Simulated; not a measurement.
# S2Cr4O8, PBE +U: a self-consistent calculation at fixed positions

Program: an electronic-structure code (development build), plane waves with its own PAW datasets. The cell is a known structure type with other elements put in, at an estimated volume. It was generated, and needn't be a real material.

## Input

Lengths are in Å, energies in eV and positions fractional. Keys for the starting density, mixing and convergence are left out.

```yaml
crystal:
  lattice:
    - [0.0, 4.2385582, 4.2385582]
    - [4.2385582, 0.0, 4.2385582]
    - [4.2385582, 4.2385582, 0.0]
  atoms:
    - { symbol: S, position: [0.125, 0.125, 0.125] }
    - { symbol: S, position: [0.875, 0.875, 0.875] }
    - { symbol: Cr, position: [0.5, 0.5, 0.5], spin: 3.0 }
    - { symbol: Cr, position: [0.0, 0.5, 0.5], spin: 3.0 }
    - { symbol: Cr, position: [0.5, 0.5, 0.0], spin: 3.0 }
    - { symbol: Cr, position: [0.5, 0.0, 0.5], spin: 3.0 }
    - { symbol: O, position: [0.2619, 0.2619, 0.2619] }
    - { symbol: O, position: [0.2857, 0.7381, 0.7381] }
    - { symbol: O, position: [0.2619, 0.2619, 0.7143] }
    - { symbol: O, position: [0.7381, 0.2857, 0.7381] }
    - { symbol: O, position: [0.7143, 0.2619, 0.2619] }
    - { symbol: O, position: [0.7381, 0.7381, 0.7381] }
    - { symbol: O, position: [0.2619, 0.7143, 0.2619] }
    - { symbol: O, position: [0.7381, 0.7381, 0.2857] }
kpoints:
  mp_grid: { grid: [4, 4, 4], shift: [0.0, 0.0, 0.0] }
magnetization:
  spin_polarized: true
scf:
  occupations: { method: methfessel_paxton, width: 0.0618 }
  lower_state_search: full
hamiltonian:
  pseudopotentials: { kind: paw }
  xc: pbe
  hubbard:
    projectors: all-electron-ortho-atomic
    sites: [{ species: Cr, l: d, u_eff: 5.87 }]
basis:
  ecutwfc: 420
```

## Result

- Free energy: -19835.2176 eV per cell, -1416.8013 eV per atom (its zero depends on the PAW datasets)
- Energy extrapolated to zero smearing: -19835.2175 eV per cell
- Valence electrons: 116
- k-points at the start of the run: 36 (the crystal's symmetry wasn't imposed)
- Spin: collinear
- Total spin moment of the cell: about 7.1 μB

Electrons near each atom are the smooth valence density's integral over a sphere (radii in Å: S 1.32, Cr 1.40, O 0.95). The spheres may overlap, only waves up to 11 Å⁻¹ are summed, and the values aren't ionic charges. The spin moments are the program's own, from other spheres that don't overlap.

| Atom | Electrons | Spin moment, μB |
|---|---|---|
| S 1 | 5.17 | 0.13 |
| S 2 | 5.17 | 0.13 |
| Cr 3 | 13.86 | 2.71 |
| Cr 4 | 13.85 | -2.67 |
| Cr 5 | 13.86 | 2.71 |
| Cr 6 | 13.86 | 2.71 |
| O 7 | 5.71 | 0.02 |
| O 8 | 5.72 | -0.12 |
| O 9 | 5.71 | 0.02 |
| O 10 | 5.71 | 0.02 |
| O 11 | 5.72 | -0.12 |
| O 12 | 5.71 | 0.02 |
| O 13 | 5.71 | 0.02 |
| O 14 | 5.71 | 0.02 |

Long-wave Fourier components of the smooth valence density, as its integral over the cell times exp(-iG·r), in electrons:

| h k l | d, Å | Re | Im |
|---|---|---|---|
| 0 0 1 | 4.894 | -22.1 | 0.00 |
| 0 1 0 | 4.894 | -22.1 | 0.00 |
| 1 0 0 | 4.894 | -22.2 | 0.00 |
| 1 1 1 | 4.894 | 22.1 | 0.00 |
| 0 1 -1 | 2.997 | 5.57 | 0.00 |
| 1 0 -1 | 2.997 | 5.60 | 0.00 |
| 1 1 2 | 2.997 | -5.57 | 0.00 |
| 1 2 1 | 2.997 | -5.57 | 0.00 |
| 1 -1 0 | 2.997 | 5.60 | 0.00 |
| 2 1 1 | 2.997 | -5.60 | 0.00 |
| 0 1 2 | 2.556 | -17.8 | 0.00 |
| 0 2 1 | 2.556 | -17.8 | 0.00 |
| 1 0 2 | 2.556 | -17.8 | 0.00 |
| 1 1 -1 | 2.556 | 17.8 | 0.00 |

This state isn't known to be the ground state.
